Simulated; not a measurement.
# S2Na2F6, PBE: a self-consistent calculation at fixed positions

Program: an electronic-structure code (development build), plane waves with its own PAW datasets. The cell is a known structure type with other elements put in, then strained and with its atoms displaced. It was generated, and needn't be a real material.

## Input

Lengths are in Å, energies in eV and positions fractional. Keys for the starting density, mixing and convergence are left out.

```yaml
crystal:
  lattice:
    - [3.149105, -0.023982, -0.021913]
    - [1.614345, -5.406838, -0.004287]
    - [0.053482, 0.009811, -7.607363]
  atoms:
    - { symbol: S, position: [0.999956, 0.997172, 0.002452] }
    - { symbol: S, position: [0.006845, 0.002389, 0.500221] }
    - { symbol: Na, position: [0.242384, 0.495692, 0.747503] }
    - { symbol: Na, position: [0.745978, 0.508835, 0.249491] }
    - { symbol: F, position: [0.935312, 0.146387, 0.750536] }
    - { symbol: F, position: [0.082659, 0.854705, 0.253952] }
    - { symbol: F, position: [0.631489, 0.737197, 0.947303] }
    - { symbol: F, position: [0.370996, 0.256012, 0.438488] }
    - { symbol: F, position: [0.357726, 0.25488, 0.054649] }
    - { symbol: F, position: [0.625347, 0.741833, 0.555339] }
kpoints:
  mp_grid: { grid: [6, 4, 3], shift: [0.0, 0.5, 0.5] }
magnetization:
  spin_polarized: false
scf:
  occupations: { method: gaussian, width: 0.0367 }
  lower_state_search: "off"
hamiltonian:
  pseudopotentials: { kind: paw }
  xc: pbe
basis:
  ecutwfc: 420
```

## Result

- Free energy: -9621.3041 eV per cell, -962.1304 eV per atom (its zero depends on the PAW datasets)
- Energy extrapolated to zero smearing: -9621.3011 eV per cell
- Valence electrons: 72
- k-points at the start of the run: 36
- Spin: not polarised

Electrons near each atom are the smooth valence density's integral over a sphere (radii in Å: S 1.32, Na 1.40, F 0.96). The spheres may overlap, only waves up to 11 Å⁻¹ are summed, and the values aren't ionic charges.

| Atom | Electrons |
|---|---|
| S 1 | 4.98 |
| S 2 | 5.00 |
| Na 3 | 8.22 |
| Na 4 | 8.23 |
| F 5 | 6.65 |
| F 6 | 6.65 |
| F 7 | 6.63 |
| F 8 | 6.63 |
| F 9 | 6.63 |
| F 10 | 6.63 |

Long-wave Fourier components of the smooth valence density, as its integral over the cell times exp(-iG·r), in electrons:

| h k l | d, Å | Re | Im |
|---|---|---|---|
| 0 0 1 | 7.607 | -0.11 | -0.39 |
| 0 1 0 | 5.394 | -0.33 | 0.19 |
| 0 1 -1 | 4.406 | -1.99 | 0.12 |
| 0 1 1 | 4.395 | 1.76 | -0.29 |
| 0 0 2 | 3.803 | -1.50 | 0.19 |
| 0 1 -2 | 3.112 | 10.5 | -0.01 |
| 0 1 2 | 3.104 | 11.1 | 0.44 |
| 1 1 0 | 3.035 | -1.29 | -1.29 |
| 1 0 0 | 3.010 | 0.10 | -0.94 |
| 1 1 1 | 2.831 | -3.72 | -0.50 |
| 1 0 1 | 2.813 | 3.23 | 0.87 |
| 1 1 -1 | 2.807 | 2.74 | -0.05 |
| 1 0 -1 | 2.786 | -2.66 | -0.66 |
| 0 2 0 | 2.697 | -6.63 | -0.98 |

This state isn't known to be the ground state.
